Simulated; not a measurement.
# La2Co2Sn2, PBE: a self-consistent calculation at fixed positions

Program: an electronic-structure code (development build), plane waves with its own PAW datasets. The cell is a known structure type with other elements put in, at an estimated volume. It was generated, and needn't be a real material.

## Input

Lengths are in Å, energies in eV and positions fractional. Keys for the starting density, mixing and convergence are left out.

```yaml
crystal:
  lattice:
    - [2.388855, 4.137615, 0.0]
    - [-2.388855, 4.137615, 0.0]
    - [0.0, 0.0, 7.682976]
  atoms:
    - { symbol: La, position: [0.0, 0.0, 0.25] }
    - { symbol: La, position: [0.0, 0.0, 0.75] }
    - { symbol: Co, position: [0.3333, 0.3334, 0.0619] }
    - { symbol: Co, position: [0.6666, 0.6667, 0.5619] }
    - { symbol: Sn, position: [0.3333, 0.3334, 0.4778] }
    - { symbol: Sn, position: [0.6666, 0.6667, 0.9778] }
kpoints:
  mp_grid: { grid: [4, 4, 3], shift: [0.0, 0.0, 0.0] }
magnetization:
  spin_polarized: false
scf:
  occupations: { method: gaussian, width: 0.0917 }
  lower_state_search: "off"
hamiltonian:
  pseudopotentials: { kind: paw }
  xc: pbe
basis:
  ecutwfc: 420
```

## Result

- Free energy: -34802.4821 eV per cell, -5800.4137 eV per atom (its zero depends on the PAW datasets)
- Energy extrapolated to zero smearing: -34802.4653 eV per cell
- Valence electrons: 84
- k-points at the start of the run: 17
- Spin: not polarised

Electrons near each atom are the smooth valence density's integral over a sphere (radii in Å: La 1.40, Co 1.39, Sn 1.40). The spheres may overlap, only waves up to 11 Å⁻¹ are summed, and the values aren't ionic charges.

| Atom | Electrons |
|---|---|
| La 1 | 8.23 |
| La 2 | 8.23 |
| Co 3 | 16.33 |
| Co 4 | 16.33 |
| Sn 5 | 12.30 |
| Sn 6 | 12.30 |

Long-wave Fourier components of the smooth valence density, as its integral over the cell times exp(-iG·r), in electrons:

| h k l | d, Å | Re | Im |
|---|---|---|---|
| 0 1 0 | 4.138 | -12.4 | 0.01 |
| 1 0 0 | 4.138 | -12.4 | -0.01 |
| 1 1 0 | 4.138 | -12.3 | 0.00 |
| 0 0 2 | 3.841 | 27.5 | -14.4 |
| 0 1 1 | 3.643 | -11.4 | -5.80 |
| 0 1 -1 | 3.643 | 11.4 | -5.81 |
| 1 0 1 | 3.643 | -11.4 | -5.81 |
| 1 0 -1 | 3.643 | 11.4 | -5.80 |
| 1 1 1 | 3.643 | 11.4 | 5.81 |
| 1 1 -1 | 3.643 | -11.4 | 5.81 |
| 0 1 2 | 2.815 | -23.1 | 6.43 |
| 0 1 -2 | 2.815 | -23.1 | -6.42 |
| 1 0 2 | 2.815 | -23.1 | 6.42 |
| 1 0 -2 | 2.815 | -23.1 | -6.43 |

This state isn't known to be the ground state.
